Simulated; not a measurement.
# SrF2, a composed functional: a self-consistent calculation at fixed positions

Program: an electronic-structure code (development build), plane waves with its own PAW datasets. The cell is a slab in vacuum. It was generated, and needn't be a real material.

## Input

Lengths are in Å, energies in eV and positions fractional. Keys for the starting density, mixing and convergence are left out.

```yaml
crystal:
  lattice:
    - [4.011897, 0.0, 0.0]
    - [2.015476, -3.545813, 0.0]
    - [0.0, 0.0, 13.945227]
  atoms:
    - { symbol: Sr, position: [0.150247, 0.157855, 0.128912] }
    - { symbol: F, position: [0.436954, 0.592379, 0.184631] }
    - { symbol: F, position: [0.953715, 0.746116, 0.039938] }
kpoints:
  mp_grid: { grid: [5, 5, 1], shift: [0.0, 0.5, 0.0] }
magnetization:
  spin_polarized: false
scf:
  occupations: { method: fermi_dirac, width: 0.1179 }
  lower_state_search: "off"
hamiltonian:
  pseudopotentials: { kind: paw }
  xc: { exchange: rpw86, correlation: none }
basis:
  ecutwfc: 420
```

## Result

- Free energy: -5149.4178 eV per cell, -1716.4726 eV per atom (its zero depends on the PAW datasets)
- Energy extrapolated to zero smearing: -5149.4178 eV per cell
- Valence electrons: 24
- k-points at the start of the run: 13
- Spin: not polarised

Electrons near each atom are the smooth valence density's integral over a sphere (radii in Å: Sr 1.40, F 0.96). The spheres may overlap, only waves up to 11 Å⁻¹ are summed, and the values aren't ionic charges.

| Atom | Electrons |
|---|---|
| Sr 1 | 8.06 |
| F 2 | 6.71 |
| F 3 | 6.65 |

Long-wave Fourier components of the smooth valence density, as its integral over the cell times exp(-iG·r), in electrons:

| h k l | d, Å | Re | Im |
|---|---|---|---|
| 0 0 1 | 13.945 | 16.1 | -14.9 |
| 0 0 2 | 6.973 | 1.00 | -16.4 |
| 0 0 3 | 4.648 | -6.49 | -6.68 |
| 0 1 0 | 3.546 | -2.24 | 4.78 |
| 1 1 0 | 3.496 | 2.10 | -0.46 |
| 1 0 0 | 3.488 | 3.39 | -4.98 |
| 0 0 4 | 3.486 | -2.70 | 1.48 |
| 0 1 1 | 3.437 | 1.12 | 6.52 |
| 0 1 -1 | 3.437 | -1.37 | 1.48 |
| 1 1 1 | 3.391 | -3.96 | -1.89 |
| 1 1 -1 | 3.391 | 2.41 | 5.14 |
| 1 0 1 | 3.384 | 0.69 | -0.85 |
| 1 0 -1 | 3.384 | 10.2 | -3.56 |
| 0 1 2 | 3.161 | 3.93 | 3.97 |

This state isn't known to be the ground state.
